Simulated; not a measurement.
# H2Si2Ga2Ca2, PBE: a self-consistent calculation at fixed positions

Program: an electronic-structure code (development build), plane waves with its own PAW datasets. The cell is disordered. It was generated, and needn't be a real material.

## Input

Lengths are in Å, energies in eV and positions fractional. Keys for the starting density, mixing and convergence are left out.

```yaml
crystal:
  lattice:
    - [5.693807, -0.264925, -0.048632]
    - [-0.318286, 5.260333, 0.39792]
    - [0.461236, 0.751799, 5.288238]
  atoms:
    - { symbol: H, position: [0.521453, 0.264994, 0.777228] }
    - { symbol: H, position: [0.656673, 0.640596, 0.895031] }
    - { symbol: Si, position: [0.096833, 0.008697, 0.129062] }
    - { symbol: Si, position: [0.833299, 0.152552, 0.629397] }
    - { symbol: Ga, position: [0.686257, 0.268225, 0.11388] }
    - { symbol: Ga, position: [0.294637, 0.190005, 0.4986] }
    - { symbol: Ca, position: [0.104924, 0.627074, 0.783552] }
    - { symbol: Ca, position: [0.63644, 0.700265, 0.412393] }
kpoints:
  mp_grid: { grid: [3, 4, 4], shift: [0.0, 0.5, 0.0] }
magnetization:
  spin_polarized: false
scf:
  occupations: { method: fermi_dirac }
  lower_state_search: "off"
hamiltonian:
  pseudopotentials: { kind: paw }
  xc: pbe
basis:
  ecutwfc: 420
```

## Result

- Free energy: -12501.9774 eV per cell, -1562.7472 eV per atom (its zero depends on the PAW datasets)
- Energy extrapolated to zero smearing: -12501.9198 eV per cell
- Valence electrons: 56
- k-points at the start of the run: 24
- Spin: not polarised

Electrons near each atom are the smooth valence density's integral over a sphere (radii in Å: H 0.66, Si 1.40, Ga 1.40, Ca 1.40). The spheres may overlap, only waves up to 11 Å⁻¹ are summed, and the values aren't ionic charges.

| Atom | Electrons |
|---|---|
| H 1 | 0.56 |
| H 2 | 0.57 |
| Si 3 | 2.96 |
| Si 4 | 3.02 |
| Ga 5 | 11.88 |
| Ga 6 | 11.94 |
| Ca 7 | 8.44 |
| Ca 8 | 8.47 |

Long-wave Fourier components of the smooth valence density, as its integral over the cell times exp(-iG·r), in electrons:

| h k l | d, Å | Re | Im |
|---|---|---|---|
| 1 0 0 | 5.641 | -4.17 | 2.41 |
| 0 0 1 | 5.219 | -7.01 | -2.55 |
| 0 1 0 | 5.128 | -1.47 | -11.1 |
| 0 1 1 | 4.136 | -10.5 | -5.10 |
| 1 -1 0 | 4.055 | 0.39 | -9.93 |
| 1 0 1 | 4.029 | 15.2 | 19.3 |
| 1 0 -1 | 3.660 | -5.69 | 2.04 |
| 1 1 0 | 3.579 | -1.70 | 1.91 |
| 1 -1 -1 | 3.376 | -16.4 | 2.74 |
| 0 1 -1 | 3.314 | 2.81 | 2.05 |
| 1 1 1 | 3.297 | 10.9 | 2.69 |
| 1 -1 1 | 3.053 | -18.9 | -4.78 |
| 2 0 0 | 2.821 | -12.7 | -12.9 |
| 1 1 -1 | 2.696 | 22.6 | 11.0 |

This state isn't known to be the ground state.
